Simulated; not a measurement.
# Sc2Au2Si2, r2SCAN: a self-consistent calculation at fixed positions

Program: an electronic-structure code (development build), plane waves with its own PAW datasets. The cell is a known structure type with other elements put in, at an estimated volume, with no exact symmetry. It was generated, and needn't be a real material.

## Input

Lengths are in Å, energies in eV and positions fractional. Keys for the starting density, mixing and convergence are left out.

```yaml
crystal:
  lattice:
    - [4.24095273, 0.05026561, 0.06281158]
    - [-2.07694478, 3.76499767, -0.08622583]
    - [0.10145028, -0.1022402, 6.62543326]
  atoms:
    - { symbol: Sc, position: [0.026437, 0.008351, 0.492187] }
    - { symbol: Au, position: [0.648147, 0.3141, 0.221333] }
    - { symbol: Au, position: [0.660863, 0.313699, 0.781794] }
    - { symbol: Sc, position: [0.003002, 0.978268, 0.005782] }
    - { symbol: Si, position: [0.341943, 0.707662, 0.301909] }
    - { symbol: Si, position: [0.342582, 0.664934, 0.702699] }
kpoints:
  mp_grid: { grid: [5, 5, 3], shift: [0.5, 0.5, 0.0] }
magnetization:
  spin_polarized: false
scf:
  occupations: { method: fermi_dirac }
  lower_state_search: "off"
hamiltonian:
  pseudopotentials: { kind: paw }
  xc: r2scan
basis:
  ecutwfc: 500
```

## Result

- Free energy: -31890.6914 eV per cell, -5315.1152 eV per atom (its zero depends on the PAW datasets)
- Energy extrapolated to zero smearing: -31890.6726 eV per cell
- Valence electrons: 68
- k-points at the start of the run: 38
- Spin: not polarised

Electrons near each atom are the smooth valence density's integral over a sphere (radii in Å: Sc 1.40, Au 1.40, Si 1.40). The spheres may overlap, only waves up to 11 Å⁻¹ are summed, and the values aren't ionic charges.

| Atom | Electrons |
|---|---|
| Sc 1 | 9.61 |
| Au 2 | 18.14 |
| Au 3 | 18.10 |
| Sc 4 | 9.49 |
| Si 5 | 3.59 |
| Si 6 | 3.48 |

Long-wave Fourier components of the smooth valence density, as the integral over the cell of the density times exp(-iG·r), in electrons:

| h k l | d, Å | Re | Im |
|---|---|---|---|
| 0 0 1 | 6.621 | 4.53 | -0.84 |
| 0 1 0 | 3.788 | 2.64 | -21.7 |
| 1 0 0 | 3.737 | -2.78 | 18.4 |
| 1 -1 0 | 3.662 | -2.08 | -22.2 |
| 0 1 -1 | 3.332 | -1.76 | -3.10 |
| 0 0 2 | 3.311 | -12.2 | 0.72 |
| 1 0 1 | 3.272 | -2.73 | 5.93 |
| 1 -1 1 | 3.262 | -3.00 | -6.06 |
| 0 1 1 | 3.246 | -1.49 | -4.74 |
| 1 0 -1 | 3.238 | -1.55 | 5.36 |
| 1 -1 -1 | 3.150 | -1.24 | -3.67 |
| 0 1 -2 | 2.531 | 17.7 | 16.3 |
| 1 -1 2 | 2.508 | 20.8 | 12.6 |
| 1 0 2 | 2.493 | 20.6 | -14.9 |

This state isn't known to be the ground state.
